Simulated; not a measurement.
# Ge2Ho10Ni4, PBE: a self-consistent calculation at fixed positions

Program: an electronic-structure code (development build), plane waves with its own PAW datasets. The cell is disordered. It was generated, and needn't be a real material.

## Input

Lengths are in Å, energies in eV and positions fractional. Keys for the starting density, mixing and convergence are left out.

```yaml
crystal:
  lattice:
    - [6.203461, 1.093141, 1.395159]
    - [1.721217, 7.301685, 0.966461]
    - [-0.765099, 0.182086, 9.204575]
  atoms:
    - { symbol: Ge, position: [0.676836, 0.886984, 0.741307] }
    - { symbol: Ge, position: [0.637652, 0.168149, 0.24462] }
    - { symbol: Ho, position: [0.602998, 0.534516, 0.267558] }
    - { symbol: Ho, position: [0.979436, 0.768506, 0.343141] }
    - { symbol: Ho, position: [0.110744, 0.477786, 0.753801] }
    - { symbol: Ho, position: [0.634372, 0.230594, 0.571147] }
    - { symbol: Ho, position: [0.06869, 0.158443, 0.298633] }
    - { symbol: Ho, position: [0.945413, 0.066323, 0.999125] }
    - { symbol: Ho, position: [0.469454, 0.421157, 0.984721] }
    - { symbol: Ho, position: [0.188908, 0.106381, 0.632132] }
    - { symbol: Ni, position: [0.505778, 0.956052, 0.391285] }
    - { symbol: Ni, position: [0.29541, 0.7879, 0.841408] }
    - { symbol: Ni, position: [0.364767, 0.095782, 0.915398] }
    - { symbol: Ni, position: [0.897712, 0.45581, 0.496189] }
    - { symbol: Ho, position: [0.9253, 0.653148, 0.041091] }
    - { symbol: Ho, position: [0.362291, 0.690047, 0.555196] }
kpoints:
  mp_grid: { grid: [3, 3, 2], shift: [0.5, 0.0, 0.5] }
magnetization:
  spin_polarized: false
scf:
  occupations: { method: fermi_dirac }
  lower_state_search: "off"
hamiltonian:
  pseudopotentials: { kind: paw }
  xc: pbe
basis:
  ecutwfc: 420
```

## Result

- Free energy: -145117.4768 eV per cell, -9069.8423 eV per atom (its zero depends on the PAW datasets)
- Energy extrapolated to zero smearing: -145114.2678 eV per cell
- Valence electrons: 310
- k-points at the start of the run: 9
- Spin: not polarised

Electrons near each atom are the smooth valence density's integral over a sphere (radii in Å: Ge 1.40, Ho 1.40, Ni 1.38). The spheres may overlap, only waves up to 11 Å⁻¹ are summed, and the values aren't ionic charges.

| Atom | Electrons |
|---|---|
| Ge 1 | 12.76 |
| Ge 2 | 13.19 |
| Ho 3 | 19.12 |
| Ho 4 | 19.03 |
| Ho 5 | 19.07 |
| Ho 6 | 19.04 |
| Ho 7 | 19.03 |
| Ho 8 | 19.05 |
| Ho 9 | 19.03 |
| Ho 10 | 19.11 |
| Ni 11 | 17.59 |
| Ni 12 | 17.47 |
| Ni 13 | 17.37 |
| Ni 14 | 17.50 |
| Ho 15 | 19.06 |
| Ho 16 | 19.17 |

Long-wave Fourier components of the smooth valence density, as its integral over the cell times exp(-iG·r), in electrons:

| h k l | d, Å | Re | Im |
|---|---|---|---|
| 0 0 1 | 9.120 | -16.5 | 3.62 |
| 0 1 0 | 6.878 | 9.42 | -5.71 |
| 1 0 0 | 5.857 | -0.07 | -9.47 |
| 1 1 0 | 5.730 | 3.97 | -7.90 |
| 0 1 1 | 5.710 | -3.22 | 4.13 |
| 0 1 -1 | 5.296 | 3.23 | -1.18 |
| 1 1 1 | 5.241 | 5.89 | 10.8 |
| 1 0 1 | 5.159 | 55.2 | -16.8 |
| 1 0 -1 | 4.726 | -40.8 | 0.42 |
| 0 0 2 | 4.560 | 13.4 | 26.6 |
| 1 1 -1 | 4.538 | 9.70 | 43.8 |
| 0 1 2 | 3.945 | -31.2 | 13.1 |
| 1 1 2 | 3.881 | 22.0 | -12.3 |
| 1 0 2 | 3.779 | 12.5 | -1.63 |

This state isn't known to be the ground state.
